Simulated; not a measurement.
# CsF3V, a composed functional: a self-consistent calculation at fixed positions

Program: an electronic-structure code (development build), plane waves with its own PAW datasets. The cell is a known structure type with other elements put in, then strained and with its atoms displaced. It was generated, and needn't be a real material.

## Input

Lengths are in Å, energies in eV and positions fractional. Keys for the starting density, mixing and convergence are left out.

```yaml
crystal:
  lattice:
    - [4.297636, -0.035992, -0.040671]
    - [-0.035992, 4.328462, -0.00494]
    - [-0.040671, -0.00494, 4.344364]
  atoms:
    - { symbol: Cs, position: [0.992418, 0.995065, 0.993562], spin: 0.0 }
    - { symbol: F, position: [0.487745, 0.507845, 0.991701], spin: 0.0 }
    - { symbol: F, position: [0.013296, 0.485379, 0.493891], spin: 0.0 }
    - { symbol: F, position: [0.498085, 0.003299, 0.494919], spin: 0.0 }
    - { symbol: V, position: [0.494848, 0.525041, 0.493392], spin: 2.0 }
kpoints:
  mp_grid: { grid: [4, 4, 4], shift: [0, 0, 0] }
magnetization:
  spin_polarized: true
scf:
  occupations: { method: fermi_dirac }
hamiltonian:
  pseudopotentials: { kind: paw }
  xc:
    exchange: pbe
    correlation: pbe
    exx: [{ coeff: 0.206, omega: 0.693 }, { coeff: 0.048 }]
basis:
  ecutwfc: 420
```

## Result

- Free energy: -11016.0013 eV per cell, -2203.2003 eV per atom (its zero depends on the PAW datasets)
- Energy extrapolated to zero smearing: -11016.0013 eV per cell
- Valence electrons: 43
- k-points at the start of the run: 36
- Spin: collinear
- Total spin moment of the cell: about 3.0 μB

Electrons near each atom are the smooth valence density's integral over a sphere (radii in Å: Cs 1.40, F 0.96, V 1.40). The spheres may overlap, only waves up to 11 Å⁻¹ are summed, and the values aren't ionic charges. The spin moments are the program's own, from other spheres that don't overlap.

| Atom | Electrons | Spin moment, μB |
|---|---|---|
| Cs 1 | 6.73 | 0.00 |
| F 2 | 6.74 | 0.02 |
| F 3 | 6.74 | 0.02 |
| F 4 | 6.74 | 0.02 |
| V 5 | 11.96 | 2.26 |

Long-wave Fourier components of the smooth valence density, as its integral over the cell times exp(-iG·r), in electrons:

| h k l | d, Å | Re | Im |
|---|---|---|---|
| 0 0 1 | 4.344 | -11.3 | -0.33 |
| 0 1 0 | 4.328 | -11.1 | 1.35 |
| 1 0 0 | 4.297 | -11.3 | -1.18 |
| 1 0 -1 | 3.084 | 6.09 | 0.39 |
| 1 -1 0 | 3.075 | 5.91 | 3.18 |
| 0 1 -1 | 3.070 | 5.87 | -0.55 |
| 0 1 1 | 3.062 | 5.87 | -0.12 |
| 1 0 1 | 3.026 | 5.89 | 0.68 |
| 1 1 0 | 3.024 | 5.80 | -0.66 |
| 1 -1 -1 | 2.524 | 9.39 | -1.84 |
| 1 1 -1 | 2.499 | 9.42 | 0.83 |
| 1 -1 1 | 2.496 | 9.37 | -1.07 |
| 1 1 1 | 2.465 | 9.15 | 1.55 |
| 0 0 2 | 2.172 | 20.5 | 1.68 |

This state isn't known to be the ground state.
